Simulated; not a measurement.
# Ge4Ni2Pr2, PBE +U: a self-consistent calculation at fixed positions

Program: an electronic-structure code (development build), plane waves with its own PAW datasets. The cell is a known structure type with other elements put in, at an estimated volume. It was generated, and needn't be a real material.

## Input

Lengths are in Å, energies in eV and positions fractional. Keys for the starting density, mixing and convergence are left out.

```yaml
crystal:
  lattice:
    - [4.14422897, 0.0, 0.0]
    - [2.07211449, -8.25172451, 0.0]
    - [0.0, 0.0, -4.06673783]
  atoms:
    - { symbol: Ge, position: [0.4508, 0.0984, 0.75] }
    - { symbol: Ge, position: [0.5492, 0.9016, 0.25] }
    - { symbol: Ge, position: [0.7482, 0.5036, 0.75] }
    - { symbol: Ge, position: [0.2518, 0.4964, 0.25] }
    - { symbol: Ni, position: [0.3167, 0.3666, 0.75], spin: 2.0 }
    - { symbol: Ni, position: [0.6833, 0.6334, 0.25], spin: 2.0 }
    - { symbol: Pr, position: [0.105, 0.79, 0.75], spin: 2.0 }
    - { symbol: Pr, position: [0.895, 0.21, 0.25], spin: 2.0 }
kpoints:
  mp_grid: { grid: [5, 2, 5], shift: [0.0, 0.5, 0.5] }
magnetization:
  spin_polarized: true
scf:
  occupations: { method: fermi_dirac }
hamiltonian:
  pseudopotentials: { kind: paw }
  xc: pbe
  hubbard:
    projectors: all-electron-ortho-atomic
    sites: [{ species: Pr, l: f, u_eff: 2.51 }]
basis:
  ecutwfc: 420
```

## Result

- Free energy: -42732.8147 eV per cell, -5341.6018 eV per atom (its zero depends on the PAW datasets)
- Energy extrapolated to zero smearing: -42732.7582 eV per cell
- Valence electrons: 118
- k-points at the start of the run: 25 (the crystal's symmetry wasn't imposed)
- Spin: collinear
- Total spin moment of the cell: about 4.2 μB

Electrons near each atom are the smooth valence density's integral over a sphere (radii in Å: Ge 1.40, Ni 1.38, Pr 1.40). The spheres may overlap, only waves up to 11 Å⁻¹ are summed, and the values aren't ionic charges. The spin moments are the program's own, from other spheres that don't overlap.

| Atom | Electrons | Spin moment, μB |
|---|---|---|
| Ge 1 | 13.23 | -0.01 |
| Ge 2 | 13.23 | -0.01 |
| Ge 3 | 13.31 | 0.00 |
| Ge 4 | 13.31 | 0.00 |
| Ni 5 | 18.21 | 0.01 |
| Ni 6 | 18.21 | 0.01 |
| Pr 7 | 10.58 | 2.01 |
| Pr 8 | 10.58 | 2.01 |

Long-wave Fourier components of the smooth valence density, as its integral over the cell times exp(-iG·r), in electrons:

| h k l | d, Å | Re | Im |
|---|---|---|---|
| 0 1 0 | 8.252 | -22.3 | 0.00 |
| 0 2 0 | 4.126 | 12.5 | 0.00 |
| 1 1 0 | 4.019 | -21.5 | 0.00 |
| 1 0 0 | 4.019 | -21.5 | 0.00 |
| 0 1 1 | 3.648 | 20.2 | 0.00 |
| 0 1 -1 | 3.648 | -20.2 | 0.00 |
| 1 2 0 | 3.310 | 10.6 | 0.00 |
| 1 -1 0 | 3.310 | 10.6 | 0.00 |
| 0 2 1 | 2.896 | -12.9 | 0.00 |
| 0 2 -1 | 2.896 | 12.9 | 0.00 |
| 1 1 1 | 2.859 | -17.5 | 0.00 |
| 1 1 -1 | 2.859 | 17.5 | 0.00 |
| 1 0 1 | 2.859 | 17.5 | 0.00 |
| 1 0 -1 | 2.859 | -17.5 | 0.00 |

This state isn't known to be the ground state. An open f shell has many self-consistent states, and a run often ends in a higher one.
